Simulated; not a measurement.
# Sc2Au2Si2, PBE: a self-consistent calculation at fixed positions

Program: an electronic-structure code (development build), plane waves with its own PAW datasets. The cell is strained, with displaced atoms. It was generated, and needn't be a real material.

## Input

Lengths are in Å, energies in eV and positions fractional. Keys for the starting density, mixing and convergence are left out.

```yaml
crystal:
  lattice:
    - [4.140652, 0.025392, 0.017509]
    - [-2.048335, 3.604002, -0.005725]
    - [0.02828, 0.00565, 6.692329]
  atoms:
    - { symbol: Sc, position: [0.948959, 0.998085, 0.514724] }
    - { symbol: Au, position: [0.675448, 0.34598, 0.227304] }
    - { symbol: Au, position: [0.696108, 0.387584, 0.796687] }
    - { symbol: Sc, position: [0.019377, 0.032333, 0.997104] }
    - { symbol: Si, position: [0.352385, 0.657885, 0.282003] }
    - { symbol: Si, position: [0.328172, 0.630771, 0.693309] }
kpoints:
  mp_grid: { grid: [5, 5, 3], shift: [0.5, 0.0, 0.5] }
magnetization:
  spin_polarized: false
scf:
  occupations: { method: fermi_dirac }
  lower_state_search: "off"
hamiltonian:
  pseudopotentials: { kind: paw }
  xc: pbe
basis:
  ecutwfc: 420
```

## Result

- Free energy: -31845.4357 eV per cell, -5307.5726 eV per atom (its zero depends on the PAW datasets)
- Energy extrapolated to zero smearing: -31845.4138 eV per cell
- Valence electrons: 68
- k-points at the start of the run: 38
- Spin: not polarised

Electrons near each atom are the smooth valence density's integral over a sphere (radii in Å: Sc 1.40, Au 1.40, Si 1.40). The spheres may overlap, only waves up to 11 Å⁻¹ are summed, and the values aren't ionic charges.

| Atom | Electrons |
|---|---|
| Sc 1 | 9.76 |
| Au 2 | 18.25 |
| Au 3 | 18.26 |
| Sc 4 | 9.69 |
| Si 5 | 3.75 |
| Si 6 | 3.80 |

Long-wave Fourier components of the smooth valence density, as the integral over the cell of the density times exp(-iG·r), in electrons:

| h k l | d, Å | Re | Im |
|---|---|---|---|
| 0 0 1 | 6.692 | 5.68 | 0.38 |
| 0 1 0 | 3.616 | -5.52 | -18.6 |
| 1 0 0 | 3.612 | 1.79 | 23.4 |
| 1 -1 0 | 3.575 | 1.85 | -18.3 |
| 0 0 2 | 3.346 | -11.5 | 2.07 |
| 1 0 1 | 3.190 | -1.63 | 5.08 |
| 0 1 1 | 3.184 | -5.59 | -7.18 |
| 0 1 -1 | 3.179 | -1.14 | -4.27 |
| 1 0 -1 | 3.168 | -0.89 | 0.11 |
| 1 -1 1 | 3.162 | -1.44 | -4.66 |
| 1 -1 -1 | 3.144 | -1.69 | -9.28 |
| 1 0 2 | 2.465 | 14.8 | -15.1 |
| 0 1 2 | 2.458 | 23.2 | 7.79 |
| 0 1 -2 | 2.454 | 20.5 | 14.0 |

This state isn't known to be the ground state.
